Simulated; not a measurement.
# BaB2Br5Cu, a composed functional: a self-consistent calculation at fixed positions

Program: an electronic-structure code (development build), plane waves with its own PAW datasets. The cell is disordered. It was generated, and needn't be a real material.

## Input

Lengths are in Å, energies in eV and positions fractional. Keys for the starting density, mixing and convergence are left out.

```yaml
crystal:
  lattice:
    - [6.338824, 0.711236, 0.186037]
    - [-0.241738, 5.850078, 1.053982]
    - [0.796151, -0.054241, 7.018234]
  atoms:
    - { symbol: Ba, position: [0.083042, 0.703156, 0.241128] }
    - { symbol: B, position: [0.594036, 0.310045, 0.15584] }
    - { symbol: B, position: [0.275153, 0.16523, 0.362823] }
    - { symbol: Br, position: [0.934851, 0.390702, 0.88257] }
    - { symbol: Br, position: [0.402564, 0.481941, 0.835492] }
    - { symbol: Br, position: [0.691729, 0.835924, 0.891615] }
    - { symbol: Br, position: [0.545388, 0.801129, 0.456205] }
    - { symbol: Br, position: [0.820066, 0.183277, 0.462914] }
    - { symbol: Cu, position: [0.263399, 0.02708, 0.760697] }
kpoints:
  mp_grid: { grid: [3, 3, 3], shift: [0.5, 0.5, 0.0] }
magnetization:
  spin_polarized: false
scf:
  occupations: { method: methfessel_paxton, width: 0.0477 }
  lower_state_search: "off"
hamiltonian:
  pseudopotentials: { kind: paw }
  xc: { exchange: r2scan, correlation: pbesol }
basis:
  ecutwfc: 500
```

## Result

- Free energy: -26916.0593 eV per cell, -2990.6733 eV per atom (its zero depends on the PAW datasets)
- Energy extrapolated to zero smearing: -26916.0593 eV per cell
- Valence electrons: 70
- k-points at the start of the run: 14
- Spin: not polarised

Electrons near each atom are the smooth valence density's integral over a sphere (radii in Å: Ba 1.40, B 1.15, Br 1.40, Cu 1.40). The spheres may overlap, only waves up to 11 Å⁻¹ are summed, and the values aren't ionic charges.

| Atom | Electrons |
|---|---|
| Ba 1 | 7.25 |
| B 2 | 1.87 |
| B 3 | 1.95 |
| Br 4 | 6.00 |
| Br 5 | 6.04 |
| Br 6 | 6.05 |
| Br 7 | 6.03 |
| Br 8 | 6.03 |
| Cu 9 | 17.82 |

Long-wave Fourier components of the smooth valence density, as its integral over the cell times exp(-iG·r), in electrons:

| h k l | d, Å | Re | Im |
|---|---|---|---|
| 0 0 1 | 6.909 | 2.02 | 16.3 |
| 1 0 0 | 6.310 | -2.16 | -10.8 |
| 0 1 0 | 5.861 | 12.5 | 0.32 |
| 1 0 1 | 4.994 | 14.7 | -7.38 |
| 0 1 1 | 4.857 | -1.12 | 12.9 |
| 1 1 0 | 4.412 | -4.43 | -14.4 |
| 1 0 -1 | 4.384 | -10.9 | 3.95 |
| 1 -1 0 | 4.186 | -2.06 | -7.68 |
| 0 1 -1 | 4.162 | -11.5 | -11.1 |
| 1 1 1 | 4.128 | 16.1 | -3.63 |
| 1 -1 -1 | 3.620 | -5.73 | -10.2 |
| 1 -1 1 | 3.541 | 10.5 | 2.70 |
| 0 0 2 | 3.454 | -14.5 | 15.6 |
| 1 1 -1 | 3.410 | -20.9 | 8.36 |

This state isn't known to be the ground state.
